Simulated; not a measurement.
# GeDy, PBE: a self-consistent calculation at fixed positions

Program: an electronic-structure code (development build), plane waves with its own PAW datasets. The cell is a known structure type with other elements put in, then strained and with its atoms displaced. It was generated, and needn't be a real material.

## Input

Lengths are in Å, energies in eV and positions fractional. Keys for the starting density, mixing and convergence are left out.

```yaml
crystal:
  lattice:
    - [3.69709, 0.015491, -0.011246]
    - [0.015491, 3.681709, -0.000942]
    - [-0.011246, -0.000942, 3.699899]
  atoms:
    - { symbol: Ge, position: [0.440598, 0.472305, 0.455418] }
    - { symbol: Dy, position: [0.919622, 0.889813, 0.923036] }
kpoints:
  mp_grid: { grid: [5, 5, 5], shift: [0.0, 0.5, 0.0] }
magnetization:
  spin_polarized: false
scf:
  occupations: { method: fermi_dirac }
  lower_state_search: "off"
hamiltonian:
  pseudopotentials: { kind: paw }
  xc: pbe
basis:
  ecutwfc: 420
```

## Result

- Free energy: -14898.0636 eV per cell, -7449.0318 eV per atom (its zero depends on the PAW datasets)
- Energy extrapolated to zero smearing: -14897.6880 eV per cell
- Valence electrons: 34
- k-points at the start of the run: 63
- Spin: not polarised

Electrons near each atom are the smooth valence density's integral over a sphere (radii in Å: Ge 1.40, Dy 1.40). The spheres may overlap, only waves up to 11 Å⁻¹ are summed, and the values aren't ionic charges.

| Atom | Electrons |
|---|---|
| Ge 1 | 12.85 |
| Dy 2 | 17.90 |

Long-wave Fourier components of the smooth valence density, as its integral over the cell times exp(-iG·r), in electrons:

| h k l | d, Å | Re | Im |
|---|---|---|---|
| 0 0 1 | 3.700 | 2.36 | 3.73 |
| 1 0 0 | 3.697 | 2.54 | 3.04 |
| 0 1 0 | 3.682 | 0.41 | 7.35 |
| 1 0 -1 | 2.623 | 20.3 | 1.07 |
| 1 1 0 | 2.620 | 11.7 | 15.2 |
| 0 1 -1 | 2.610 | 19.9 | 1.42 |
| 0 1 1 | 2.609 | 12.3 | 14.4 |
| 1 0 1 | 2.607 | 13.3 | 14.9 |
| 1 -1 0 | 2.598 | 19.8 | -0.36 |
| 1 1 -1 | 2.143 | -0.16 | 4.21 |
| 1 1 1 | 2.133 | -6.17 | 3.84 |
| 1 -1 -1 | 2.130 | -0.15 | -5.26 |
| 1 -1 1 | 2.122 | 2.29 | -0.74 |
| 0 0 2 | 1.850 | 10.2 | 10.1 |

This state isn't known to be the ground state.
